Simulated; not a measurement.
# Ge4Ni4Ce4, a composed functional: a self-consistent calculation at fixed positions

Program: an electronic-structure code (development build), plane waves with its own PAW datasets. The cell is strained, with displaced atoms. It was generated, and needn't be a real material.

## Input

Lengths are in Å, energies in eV and positions fractional. Keys for the starting density, mixing and convergence are left out.

```yaml
crystal:
  lattice:
    - [7.239716, -0.007241, -0.014926]
    - [-0.004305, 4.398974, 0.039821]
    - [-0.014908, 0.066899, 7.448937]
  atoms:
    - { symbol: Ge, position: [0.818691, 0.246164, 0.577121] }
    - { symbol: Ge, position: [0.692447, 0.728642, 0.081968] }
    - { symbol: Ge, position: [0.305966, 0.242047, 0.91331] }
    - { symbol: Ge, position: [0.214415, 0.743486, 0.401685] }
    - { symbol: Ni, position: [0.19294, 0.240507, 0.596641] }
    - { symbol: Ni, position: [0.300198, 0.747802, 0.066374] }
    - { symbol: Ni, position: [0.724087, 0.222497, 0.91348] }
    - { symbol: Ni, position: [0.804633, 0.764577, 0.395304] }
    - { symbol: Ce, position: [0.991428, 0.282765, 0.208171] }
    - { symbol: Ce, position: [0.518227, 0.745104, 0.714464] }
    - { symbol: Ce, position: [0.50237, 0.247662, 0.309863] }
    - { symbol: Ce, position: [0.001806, 0.745563, 0.773039] }
kpoints:
  mp_grid: { grid: [3, 4, 3], shift: [0.5, 0.5, 0.0] }
magnetization:
  spin_polarized: false
scf:
  occupations: { method: fermi_dirac, width: 0.0952 }
  lower_state_search: "off"
hamiltonian:
  pseudopotentials: { kind: paw }
  xc: { exchange: { rpbe: 0.78, slater: 0.22 }, correlation: lda }
basis:
  ecutwfc: 420
```

## Result

- Free energy: -67039.8739 eV per cell, -5586.6562 eV per atom (its zero depends on the PAW datasets)
- Energy extrapolated to zero smearing: -67039.5877 eV per cell
- Valence electrons: 176
- k-points at the start of the run: 18
- Spin: not polarised

Electrons near each atom are the smooth valence density's integral over a sphere (radii in Å: Ge 1.40, Ni 1.38, Ce 1.40). The spheres may overlap, only waves up to 11 Å⁻¹ are summed, and the values aren't ionic charges.

| Atom | Electrons |
|---|---|
| Ge 1 | 13.18 |
| Ge 2 | 13.13 |
| Ge 3 | 13.11 |
| Ge 4 | 13.08 |
| Ni 5 | 17.61 |
| Ni 6 | 17.62 |
| Ni 7 | 17.64 |
| Ni 8 | 17.66 |
| Ce 9 | 9.41 |
| Ce 10 | 9.43 |
| Ce 11 | 9.41 |
| Ce 12 | 9.44 |

Long-wave Fourier components of the smooth valence density, as its integral over the cell times exp(-iG·r), in electrons:

| h k l | d, Å | Re | Im |
|---|---|---|---|
| 0 0 1 | 7.448 | 1.17 | 0.77 |
| 1 0 0 | 7.240 | 2.99 | 1.48 |
| 1 0 -1 | 5.202 | -24.4 | -1.38 |
| 1 0 1 | 5.181 | -18.9 | 1.11 |
| 0 1 0 | 4.398 | 1.84 | 0.27 |
| 0 1 1 | 3.818 | 28.6 | 6.00 |
| 1 -1 0 | 3.762 | -1.36 | 6.47 |
| 0 1 -1 | 3.758 | -30.4 | -0.67 |
| 1 1 0 | 3.756 | 0.15 | -2.65 |
| 0 0 2 | 3.724 | 24.7 | 4.51 |
| 2 0 0 | 3.620 | -57.5 | 5.99 |
| 1 -1 -1 | 3.382 | -11.5 | 0.17 |
| 1 1 1 | 3.372 | 14.3 | -1.31 |
| 1 1 -1 | 3.336 | 10.2 | -1.69 |

This state isn't known to be the ground state.
